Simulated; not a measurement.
# BaGeP2O8, r2SCAN: a self-consistent calculation at fixed positions

Program: an electronic-structure code (development build), plane waves with its own PAW datasets. The cell is a known structure type with other elements put in, then strained and with its atoms displaced. It was generated, and needn't be a real material.

## Input

Lengths are in Å, energies in eV and positions fractional. Keys for the starting density, mixing and convergence are left out.

```yaml
crystal:
  lattice:
    - [3.834635, 2.54994, 0.073364]
    - [3.887993, -2.633493, -0.075557]
    - [0.59227, -0.229777, -7.533006]
  atoms:
    - { symbol: Ba, position: [0.007627, 0.009552, 0.999868] }
    - { symbol: Ge, position: [0.988108, 0.019436, 0.502563] }
    - { symbol: P, position: [0.634064, 0.65075, 0.703952] }
    - { symbol: P, position: [0.366662, 0.394084, 0.286428] }
    - { symbol: O, position: [0.766774, 0.282503, 0.675944] }
    - { symbol: O, position: [0.708018, 0.274421, 0.296363] }
    - { symbol: O, position: [0.251788, 0.748524, 0.29886] }
    - { symbol: O, position: [0.296126, 0.762381, 0.699766] }
    - { symbol: O, position: [0.724385, 0.796297, 0.554629] }
    - { symbol: O, position: [0.241385, 0.240942, 0.445182] }
    - { symbol: O, position: [0.662331, 0.672376, 0.88201] }
    - { symbol: O, position: [0.316571, 0.292352, 0.115444] }
kpoints:
  mp_grid: { grid: [4, 4, 3], shift: [0.0, 0.0, 0.5] }
magnetization:
  spin_polarized: false
scf:
  occupations: { method: gaussian, width: 0.0123 }
  lower_state_search: "off"
hamiltonian:
  pseudopotentials: { kind: paw }
  xc: r2scan
basis:
  ecutwfc: 500
```

## Result

- Free energy: -16340.6113 eV per cell, -1361.7176 eV per atom (its zero depends on the PAW datasets)
- Energy extrapolated to zero smearing: -16340.6113 eV per cell
- Valence electrons: 82
- k-points at the start of the run: 26
- Spin: not polarised

Electrons near each atom are the smooth valence density's integral over a sphere (radii in Å: Ba 1.40, Ge 1.40, P 1.39, O 0.95). The spheres may overlap, only waves up to 11 Å⁻¹ are summed, and the values aren't ionic charges.

| Atom | Electrons |
|---|---|
| Ba 1 | 7.39 |
| Ge 2 | 13.70 |
| P 3 | 11.72 |
| P 4 | 10.47 |
| O 5 | 5.91 |
| O 6 | 6.05 |
| O 7 | 5.92 |
| O 8 | 6.07 |
| O 9 | 6.13 |
| O 10 | 5.98 |
| O 11 | 6.12 |
| O 12 | 5.99 |

Long-wave Fourier components of the smooth valence density, as the integral over the cell of the density times exp(-iG·r), in electrons:

| h k l | d, Å | Re | Im |
|---|---|---|---|
| 0 0 1 | 7.523 | -16.8 | -0.17 |
| 0 1 0 | 4.328 | 9.28 | -1.72 |
| 1 0 0 | 4.263 | 5.08 | 0.16 |
| 0 1 1 | 3.912 | -22.0 | 1.77 |
| 1 1 0 | 3.849 | 18.2 | -4.96 |
| 0 0 2 | 3.762 | 4.77 | -1.91 |
| 1 0 -1 | 3.717 | 5.38 | -1.75 |
| 1 0 1 | 3.701 | -19.8 | -2.11 |
| 0 1 -1 | 3.610 | 4.15 | 0.70 |
| 1 1 1 | 3.540 | 4.49 | 0.01 |
| 1 1 -1 | 3.323 | -18.9 | 0.59 |
| 0 1 2 | 2.979 | 13.3 | -4.64 |
| 1 0 -2 | 2.828 | 14.9 | 1.63 |
| 1 0 2 | 2.814 | 14.4 | 0.82 |

This state isn't known to be the ground state.
